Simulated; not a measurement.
# Se4Rh2Ir, PBE +U: a self-consistent calculation at fixed positions

Program: an electronic-structure code (development build), plane waves with its own PAW datasets. The cell is a known structure type with other elements put in, at an estimated volume. It was generated, and needn't be a real material.

## Input

Lengths are in Å, energies in eV and positions fractional. Keys for the starting density, mixing and convergence are left out.

```yaml
crystal:
  lattice:
    - [0.0, 3.66584245, 0.0]
    - [6.18725902, -1.83292122, 0.0]
    - [2.99775126, 0.0, -5.55348434]
  atoms:
    - { symbol: Se, position: [0.118, 0.236, 0.545] }
    - { symbol: Se, position: [0.882, 0.764, 0.455] }
    - { symbol: Se, position: [0.634, 0.268, 0.019] }
    - { symbol: Se, position: [0.366, 0.732, 0.981] }
    - { symbol: Rh, position: [0.734, 0.468, 0.288] }
    - { symbol: Rh, position: [0.266, 0.532, 0.712] }
    - { symbol: Ir, position: [0.0, 0.0, 0.0] }
kpoints:
  mp_grid: { grid: [5, 4, 3], shift: [0.0, 0.5, 0.0] }
magnetization:
  spin_polarized: true
scf:
  occupations: { method: fermi_dirac }
hamiltonian:
  pseudopotentials: { kind: paw }
  xc: pbe
  hubbard:
    projectors: all-electron-ortho-atomic
    sites: [{ species: Ir, l: d, u: 3.77, j: 0.97 }]
basis:
  ecutwfc: 420
```

## Result

- Free energy: -46617.2480 eV per cell, -6659.6069 eV per atom (its zero depends on the PAW datasets)
- Energy extrapolated to zero smearing: -46617.1904 eV per cell
- Valence electrons: 115
- k-points at the start of the run: 30
- Spin: collinear, with every site's spin moment under 0.01 μB

Electrons near each atom are the smooth valence density's integral over a sphere (radii in Å: Se 1.40, Rh 1.40, Ir 1.40). The spheres may overlap, only waves up to 11 Å⁻¹ are summed, and the values aren't ionic charges.

| Atom | Electrons |
|---|---|
| Se 1 | 15.21 |
| Se 2 | 15.21 |
| Se 3 | 15.22 |
| Se 4 | 15.22 |
| Rh 5 | 16.47 |
| Rh 6 | 16.47 |
| Ir 7 | 16.21 |

Eigenvalues of the Hubbard occupation matrices (spin up; spin down):

- Ir 7 5d: 0.59 0.65 0.92 0.94 0.96; 0.59 0.65 0.92 0.94 0.96

Long-wave Fourier components of the smooth valence density, as its integral over the cell times exp(-iG·r), in electrons:

| h k l | d, Å | Re | Im |
|---|---|---|---|
| 0 0 1 | 5.553 | 8.31 | 0.00 |
| 0 1 0 | 5.445 | -15.0 | 0.00 |
| 0 1 1 | 5.365 | 14.3 | 0.00 |
| 1 -1 0 | 3.474 | 10.6 | 0.00 |
| 1 0 0 | 3.474 | 10.6 | 0.00 |
| 0 1 -1 | 3.201 | 12.3 | 0.00 |
| 1 0 1 | 3.169 | 8.19 | 0.00 |
| 1 -1 -1 | 3.169 | 8.19 | 0.00 |
| 0 1 2 | 3.153 | 13.9 | 0.00 |
| 0 2 1 | 3.093 | 15.0 | 0.00 |
| 0 0 2 | 2.777 | 28.8 | 0.00 |
| 1 0 -1 | 2.763 | -43.3 | 0.00 |
| 1 -1 1 | 2.763 | -43.3 | 0.00 |
| 0 2 0 | 2.722 | -12.5 | 0.00 |

This state isn't known to be the ground state.
